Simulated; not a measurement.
# As4BrO6K, RPBE: a self-consistent calculation at fixed positions

Program: an electronic-structure code (development build), plane waves with its own PAW datasets. The cell is strained, with displaced atoms. It was generated, and needn't be a real material.

## Input

Lengths are in Å, energies in eV and positions fractional. Keys for the starting density, mixing and convergence are left out.

```yaml
crystal:
  lattice:
    - [2.694479, 4.533103, -0.002934]
    - [-2.608903, 4.483695, -0.078194]
    - [0.128344, -0.079876, 9.048337]
  atoms:
    - { symbol: As, position: [0.328366, 0.333255, 0.207568] }
    - { symbol: As, position: [0.686799, 0.643997, 0.204102] }
    - { symbol: As, position: [0.334842, 0.303331, 0.810941] }
    - { symbol: As, position: [0.650228, 0.681732, 0.786857] }
    - { symbol: Br, position: [0.023152, 0.980054, 0.989848] }
    - { symbol: O, position: [0.469178, 0.482319, 0.304078] }
    - { symbol: O, position: [0.468772, 0.024695, 0.321017] }
    - { symbol: O, position: [0.007853, 0.501486, 0.298807] }
    - { symbol: O, position: [0.992919, 0.481305, 0.698755] }
    - { symbol: O, position: [0.522588, 0.962069, 0.688022] }
    - { symbol: O, position: [0.444131, 0.501011, 0.668671] }
    - { symbol: K, position: [0.981436, 0.002426, 0.502199] }
kpoints:
  mp_grid: { grid: [4, 4, 2], shift: [0.5, 0.0, 0.5] }
magnetization:
  spin_polarized: false
scf:
  occupations: { method: gaussian, width: 0.0202 }
  lower_state_search: "off"
hamiltonian:
  pseudopotentials: { kind: paw }
  xc: rpbe
basis:
  ecutwfc: 420
```

## Result

- Free energy: -27192.1606 eV per cell, -2266.0134 eV per atom (its zero depends on the PAW datasets)
- Energy extrapolated to zero smearing: -27192.1606 eV per cell
- Valence electrons: 112
- k-points at the start of the run: 16
- Spin: not polarised

Electrons near each atom are the smooth valence density's integral over a sphere (radii in Å: As 1.40, Br 1.40, O 0.95, K 1.40). The spheres may overlap, only waves up to 11 Å⁻¹ are summed, and the values aren't ionic charges.

| Atom | Electrons |
|---|---|
| As 1 | 16.52 |
| As 2 | 14.61 |
| As 3 | 14.44 |
| As 4 | 15.67 |
| Br 5 | 6.05 |
| O 6 | 5.98 |
| O 7 | 5.73 |
| O 8 | 5.96 |
| O 9 | 5.77 |
| O 10 | 5.97 |
| O 11 | 5.62 |
| K 12 | 7.79 |

Long-wave Fourier components of the smooth valence density, as its integral over the cell times exp(-iG·r), in electrons:

| h k l | d, Å | Re | Im |
|---|---|---|---|
| 0 0 1 | 9.044 | 1.29 | -0.04 |
| 1 0 0 | 4.608 | -22.5 | -3.33 |
| 0 1 0 | 4.532 | -21.8 | -1.62 |
| 0 0 2 | 4.522 | -50.7 | 0.47 |
| 1 1 0 | 4.507 | -25.6 | 1.15 |
| 1 0 1 | 4.132 | -4.50 | -2.94 |
| 0 1 -1 | 4.107 | -1.81 | -5.73 |
| 1 0 -1 | 4.080 | -2.49 | 0.49 |
| 1 1 -1 | 4.064 | -8.76 | 0.16 |
| 1 1 1 | 4.005 | -3.24 | -2.18 |
| 0 1 1 | 3.998 | -7.76 | 4.00 |
| 0 1 -2 | 3.256 | 28.6 | -3.52 |
| 1 0 2 | 3.253 | 33.4 | -0.46 |
| 1 1 -2 | 3.222 | 36.6 | 4.10 |

This state isn't known to be the ground state.
